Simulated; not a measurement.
# P2Cu2Th, PBE: a self-consistent calculation at fixed positions

Program: an electronic-structure code (development build), plane waves with its own PAW datasets. The cell is strained, with displaced atoms. It was generated, and needn't be a real material.

## Input

Lengths are in Å, energies in eV and positions fractional. Keys for the starting density, mixing and convergence are left out.

```yaml
crystal:
  lattice:
    - [2.005239, 3.466152, -0.037203]
    - [-2.000458, 3.463392, -0.025246]
    - [-0.019203, -0.057905, 6.550263]
  atoms:
    - { symbol: P, position: [0.251891, 0.389131, 0.300175] }
    - { symbol: P, position: [0.569369, 0.684135, 0.722638] }
    - { symbol: Cu, position: [0.385249, 0.282542, 0.666078] }
    - { symbol: Cu, position: [0.696661, 0.679216, 0.359145] }
    - { symbol: Th, position: [0.072329, 0.911151, 0.023979] }
kpoints:
  mp_grid: { grid: [5, 5, 3], shift: [0.5, 0.0, 0.0] }
magnetization:
  spin_polarized: false
scf:
  occupations: { method: fermi_dirac }
  lower_state_search: "off"
hamiltonian:
  pseudopotentials: { kind: paw }
  xc: pbe
basis:
  ecutwfc: 420
```

## Result

- Free energy: -27997.2812 eV per cell, -5599.4562 eV per atom (its zero depends on the PAW datasets)
- Energy extrapolated to zero smearing: -27997.2769 eV per cell
- Valence electrons: 60
- k-points at the start of the run: 38
- Spin: not polarised

Electrons near each atom are the smooth valence density's integral over a sphere (radii in Å: P 1.39, Cu 1.40, Th 1.40). The spheres may overlap, only waves up to 11 Å⁻¹ are summed, and the values aren't ionic charges.

| Atom | Electrons |
|---|---|
| P 1 | 5.22 |
| P 2 | 5.07 |
| Cu 3 | 18.95 |
| Cu 4 | 18.98 |
| Th 5 | 8.67 |

Long-wave Fourier components of the smooth valence density, as its integral over the cell times exp(-iG·r), in electrons:

| h k l | d, Å | Re | Im |
|---|---|---|---|
| 0 0 1 | 6.549 | -13.1 | 0.38 |
| 1 0 0 | 3.470 | -14.4 | 0.74 |
| 0 1 0 | 3.466 | -8.38 | 2.19 |
| 1 1 0 | 3.464 | -15.2 | 2.54 |
| 0 0 2 | 3.275 | -10.0 | 0.85 |
| 1 1 -1 | 3.085 | 30.2 | -2.02 |
| 1 0 -1 | 3.084 | -3.86 | 2.85 |
| 0 1 -1 | 3.068 | -10.8 | -1.45 |
| 0 1 1 | 3.058 | 29.4 | 3.55 |
| 1 0 1 | 3.048 | 28.5 | -13.3 |
| 1 1 1 | 3.040 | -1.23 | 2.73 |
| 1 1 -2 | 2.401 | -10.6 | 1.15 |
| 1 0 -2 | 2.398 | 27.4 | -2.56 |
| 0 1 -2 | 2.385 | 26.5 | 8.56 |

This state isn't known to be the ground state.
